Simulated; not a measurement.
# Tl3Se3As, r2SCAN: a self-consistent calculation at fixed positions

Program: an electronic-structure code (development build), plane waves with its own PAW datasets. The cell is strained, with displaced atoms. It was generated, and needn't be a real material.

## Input

Lengths are in Å, energies in eV and positions fractional. Keys for the starting density, mixing and convergence are left out.

```yaml
crystal:
  lattice:
    - [4.924005, 2.882226, 2.370572]
    - [-4.863323, 2.845962, 2.287626]
    - [-0.001065, -5.796135, 2.410957]
  atoms:
    - { symbol: Tl, position: [0.205742, 0.192967, 0.585034] }
    - { symbol: Tl, position: [0.591816, 0.186861, 0.213067] }
    - { symbol: Tl, position: [0.214141, 0.600408, 0.224114] }
    - { symbol: Se, position: [0.654006, 0.663431, 0.035415] }
    - { symbol: Se, position: [0.043436, 0.648054, 0.672665] }
    - { symbol: Se, position: [0.644547, 0.045095, 0.6748] }
    - { symbol: As, position: [0.733637, 0.738687, 0.730242] }
kpoints:
  mp_grid: { grid: [4, 4, 3], shift: [0.5, 0.5, 0.0] }
magnetization:
  spin_polarized: false
scf:
  occupations: { method: cold, width: 0.0688 }
  lower_state_search: "off"
hamiltonian:
  pseudopotentials: { kind: paw }
  xc: r2scan
basis:
  ecutwfc: 500
```

## Result

- Free energy: -55675.5523 eV per cell, -7953.6503 eV per atom (its zero depends on the PAW datasets)
- Energy extrapolated to zero smearing: -55675.5523 eV per cell
- Valence electrons: 102
- k-points at the start of the run: 24
- Spin: not polarised

Electrons near each atom are the smooth valence density's integral over a sphere (radii in Å: Tl 1.40, Se 1.40, As 1.40). The spheres may overlap, only waves up to 11 Å⁻¹ are summed, and the values aren't ionic charges.

| Atom | Electrons |
|---|---|
| Tl 1 | 11.18 |
| Tl 2 | 11.18 |
| Tl 3 | 11.17 |
| Se 4 | 15.10 |
| Se 5 | 15.11 |
| Se 6 | 15.19 |
| As 7 | 14.54 |

Long-wave Fourier components of the smooth valence density, as the integral over the cell of the density times exp(-iG·r), in electrons:

| h k l | d, Å | Re | Im |
|---|---|---|---|
| 0 0 1 | 5.527 | -5.78 | 19.6 |
| 1 0 0 | 5.461 | -8.00 | 17.3 |
| 0 1 0 | 5.369 | -3.88 | 19.1 |
| 1 0 -1 | 4.989 | 2.02 | 2.26 |
| 0 1 -1 | 4.956 | 2.17 | 2.24 |
| 1 -1 0 | 4.893 | -1.55 | 0.96 |
| 1 -1 1 | 3.679 | 10.9 | 9.35 |
| 1 1 -1 | 3.661 | 9.74 | 12.0 |
| 1 -1 -1 | 3.648 | 8.50 | -6.72 |
| 1 0 1 | 3.291 | -24.3 | 20.7 |
| 0 1 1 | 3.259 | -22.3 | 19.4 |
| 1 1 0 | 3.250 | -25.0 | 18.8 |
| 0 1 -2 | 2.985 | -6.88 | -3.52 |
| 1 0 -2 | 2.984 | -6.61 | -5.12 |

This state isn't known to be the ground state.
